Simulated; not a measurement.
# O6Cr2, PBE: a self-consistent calculation at fixed positions

Program: an electronic-structure code (development build), plane waves with its own PAW datasets. The cell is strained, with displaced atoms. It was generated, and needn't be a real material.

## Input

Lengths are in Å, energies in eV and positions fractional. Keys for the starting density, mixing and convergence are left out.

```yaml
crystal:
  lattice:
    - [2.37864064, 4.24913593, 0.00877045]
    - [2.36284915, -4.24029808, -0.00550795]
    - [-0.00391241, -0.0095829, -5.66425052]
  atoms:
    - { symbol: O, position: [0.14306021, 0.45499796, 0.75496631] }
    - { symbol: O, position: [0.47068689, 0.16631905, 0.24239995] }
    - { symbol: Cr, position: [0.88564708, 0.10378687, 0.73840263] }
    - { symbol: Cr, position: [0.11360791, 0.90423634, 0.25064902] }
    - { symbol: O, position: [0.88922804, 0.89790748, 0.99549638] }
    - { symbol: O, position: [0.88070248, 0.8971603, 0.49091465] }
    - { symbol: O, position: [0.64467766, 0.2156101, 0.76061526] }
    - { symbol: O, position: [0.19008004, 0.65423508, 0.25325671] }
kpoints:
  mp_grid: { grid: [4, 4, 3], shift: [0.0, 0.5, 0.0] }
magnetization:
  spin_polarized: false
scf:
  occupations: { method: fermi_dirac }
  lower_state_search: "off"
hamiltonian:
  pseudopotentials: { kind: paw }
  xc: pbe
basis:
  ecutwfc: 420
```

## Result

- Free energy: -10155.6813 eV per cell, -1269.4602 eV per atom (its zero depends on the PAW datasets)
- Energy extrapolated to zero smearing: -10155.6812 eV per cell
- Valence electrons: 64
- k-points at the start of the run: 24
- Spin: not polarised

Electrons near each atom are the smooth valence density's integral over a sphere (radii in Å: O 0.95, Cr 1.40). The spheres may overlap, only waves up to 11 Å⁻¹ are summed, and the values aren't ionic charges.

| Atom | Electrons |
|---|---|
| O 1 | 5.81 |
| O 2 | 5.76 |
| Cr 3 | 17.29 |
| Cr 4 | 17.43 |
| O 5 | 5.71 |
| O 6 | 5.77 |
| O 7 | 5.74 |
| O 8 | 5.94 |

Long-wave Fourier components of the smooth valence density, as its integral over the cell times exp(-iG·r), in electrons:

| h k l | d, Å | Re | Im |
|---|---|---|---|
| 0 0 1 | 5.664 | -0.19 | -0.17 |
| 1 -1 0 | 4.245 | 1.94 | -0.23 |
| 1 0 0 | 4.146 | 20.9 | 1.23 |
| 0 1 0 | 4.133 | 21.6 | -0.93 |
| 1 -1 -1 | 3.402 | 24.4 | -0.57 |
| 1 -1 1 | 3.391 | -25.3 | -1.67 |
| 1 0 -1 | 3.350 | 17.2 | -3.27 |
| 1 0 1 | 3.341 | -18.7 | 2.38 |
| 0 1 1 | 3.339 | 16.7 | -3.88 |
| 0 1 -1 | 3.338 | -17.7 | 3.43 |
| 0 0 2 | 2.832 | -25.9 | 0.13 |
| 2 -1 0 | 2.434 | 2.88 | 14.1 |
| 1 -2 0 | 2.426 | 6.41 | -11.9 |
| 1 1 0 | 2.371 | 15.9 | 17.5 |

This state isn't known to be the ground state.
